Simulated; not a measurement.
# Cl6Ru2, PBE: a self-consistent calculation at fixed positions

Program: an electronic-structure code (development build), plane waves with its own PAW datasets. The cell is a known structure type with other elements put in, then strained and with its atoms displaced. It was generated, and needn't be a real material.

## Input

Lengths are in Å, energies in eV and positions fractional. Keys for the starting density, mixing and convergence are left out.

```yaml
crystal:
  lattice:
    - [2.909233, 5.016044, 0.058114]
    - [3.122526, -5.139257, -0.043625]
    - [1.996452, -0.097314, -5.576832]
  atoms:
    - { symbol: Cl, position: [0.251476, 0.190273, 0.74931] }
    - { symbol: Cl, position: [0.732958, 0.787635, 0.175122] }
    - { symbol: Cl, position: [0.45319, 0.092459, 0.211372] }
    - { symbol: Cl, position: [0.928886, 0.540088, 0.759833] }
    - { symbol: Cl, position: [0.625524, 0.913778, 0.783877] }
    - { symbol: Cl, position: [0.093667, 0.434723, 0.224596] }
    - { symbol: Ru, position: [0.155677, 0.828422, 0.031404], spin: 2, spin_axis: [-0.32998, 0.40515, -0.85263] }
    - { symbol: Ru, position: [0.835805, 0.178685, 0.030407], spin: 2, spin_axis: [-0.56878, 0.39501, -0.72143] }
kpoints:
  mp_grid: { grid: [4, 4, 3], shift: [0.5, 0.0, 0.0] }
magnetization:
  noncollinear: true
  spin_orbit: false
scf:
  occupations: { method: fermi_dirac }
hamiltonian:
  pseudopotentials: { kind: paw }
  xc: pbe
basis:
  ecutwfc: 420
```

## Result

- Free energy: -18235.6006 eV per cell, -2279.4501 eV per atom (its zero depends on the PAW datasets)
- Energy extrapolated to zero smearing: -18235.5164 eV per cell
- Valence electrons: 74
- k-points at the start of the run: 24
- Spin: spinor wavefunctions
- Total spin moment of the cell: about (-0.6, 0.6, -1.2) μB

Electrons near each atom are the smooth valence density's integral over a sphere (radii in Å: Cl 1.28, Ru 1.40). The spheres may overlap, only waves up to 11 Å⁻¹ are summed, and the values aren't ionic charges. The spin moments are the program's own, under a smooth weight round each atom that overlaps its neighbours', so an atom can show some of a neighbour's spin and they needn't add up to the total.

| Atom | Electrons | Spin moment (x, y, z), μB |
|---|---|---|
| Cl 1 | 6.29 | -0.02, 0.02, -0.04 |
| Cl 2 | 6.51 | -0.05, 0.04, -0.09 |
| Cl 3 | 6.51 | -0.03, 0.03, -0.06 |
| Cl 4 | 6.31 | -0.02, 0.02, -0.04 |
| Cl 5 | 6.23 | -0.01, 0.01, -0.01 |
| Cl 6 | 6.42 | -0.04, 0.04, -0.07 |
| Ru 7 | 15.27 | -0.21, 0.19, -0.38 |
| Ru 8 | 15.92 | -0.17, 0.16, -0.31 |

Long-wave Fourier components of the smooth valence density, as the integral over the cell of the density times exp(-iG·r), in electrons:

| h k l | d, Å | Re | Im |
|---|---|---|---|
| 0 0 1 | 5.581 | 32.9 | -4.31 |
| 1 -1 0 | 5.074 | -15.0 | 1.31 |
| 0 1 0 | 5.027 | 14.0 | -1.06 |
| 1 0 0 | 4.891 | 13.6 | 1.95 |
| 0 1 1 | 4.477 | 13.1 | 0.08 |
| 1 0 1 | 4.321 | 11.3 | 2.10 |
| 1 -1 -1 | 3.792 | -12.8 | -2.73 |
| 1 -1 1 | 3.717 | -8.95 | 3.96 |
| 0 1 -1 | 3.271 | 9.70 | 2.57 |
| 1 0 -1 | 3.257 | 10.1 | 2.77 |
| 1 1 1 | 2.963 | 17.9 | -3.13 |
| 1 -2 0 | 2.948 | -11.5 | -2.40 |
| 2 -1 0 | 2.866 | -22.7 | -1.00 |
| 1 1 0 | 2.841 | -0.38 | 1.07 |

This state isn't known to be the ground state.
